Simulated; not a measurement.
# InSmBi2, a composed functional: a self-consistent calculation at fixed positions

Program: an electronic-structure code (development build), plane waves with its own PAW datasets. The cell is a known structure type with other elements put in, then strained and with its atoms displaced. It was generated, and needn't be a real material.

## Input

Lengths are in Å, energies in eV and positions fractional. Keys for the starting density, mixing and convergence are left out.

```yaml
crystal:
  lattice:
    - [0.07068, 3.776342, 3.917684]
    - [3.858137, 0.066414, 3.921949]
    - [3.873053, 3.795523, 0.051499]
  atoms:
    - { symbol: In, position: [0.974732, 0.953954, 0.040479] }
    - { symbol: Sm, position: [0.554702, 0.397258, 0.537743] }
    - { symbol: Bi, position: [0.175563, 0.262348, 0.302888] }
    - { symbol: Bi, position: [0.743122, 0.694633, 0.821832] }
kpoints:
  mp_grid: { grid: [4, 4, 4], shift: [0.5, 0.0, 0.5] }
magnetization:
  spin_polarized: false
scf:
  occupations: { method: fermi_dirac, width: 0.0374 }
  lower_state_search: "off"
hamiltonian:
  pseudopotentials: { kind: paw }
  xc: { exchange: { pbe: 0.26, b88: 0.74 }, correlation: pbesol }
basis:
  ecutwfc: 420
```

## Result

- Free energy: -38786.6012 eV per cell, -9696.6503 eV per atom (its zero depends on the PAW datasets)
- Energy extrapolated to zero smearing: -38786.5447 eV per cell
- Valence electrons: 59
- k-points at the start of the run: 32
- Spin: not polarised

Electrons near each atom are the smooth valence density's integral over a sphere (radii in Å: In 1.40, Sm 1.40, Bi 1.40). The spheres may overlap, only waves up to 11 Å⁻¹ are summed, and the values aren't ionic charges.

| Atom | Electrons |
|---|---|
| In 1 | 11.44 |
| Sm 2 | 13.84 |
| Bi 3 | 13.01 |
| Bi 4 | 12.96 |

Long-wave Fourier components of the smooth valence density, as its integral over the cell times exp(-iG·r), in electrons:

| h k l | d, Å | Re | Im |
|---|---|---|---|
| 1 1 1 | 4.489 | -3.26 | 1.14 |
| 0 0 1 | 4.410 | -0.56 | -0.28 |
| 0 1 0 | 4.384 | -4.35 | -4.84 |
| 1 0 0 | 4.379 | 3.25 | 6.70 |
| 1 1 0 | 3.893 | -0.04 | -0.49 |
| 0 1 1 | 3.829 | -0.16 | 9.59 |
| 1 0 1 | 3.752 | -1.03 | -4.09 |
| 1 2 1 | 2.750 | 26.2 | 10.3 |
| 2 1 1 | 2.718 | 27.1 | 3.57 |
| 1 0 -1 | 2.711 | 25.0 | 10.2 |
| 1 1 2 | 2.711 | 27.5 | -7.10 |
| 0 1 -1 | 2.685 | 22.3 | 16.2 |
| 1 -1 0 | 2.650 | 23.1 | -5.78 |
| 2 2 1 | 2.358 | -0.85 | 1.44 |

This state isn't known to be the ground state.
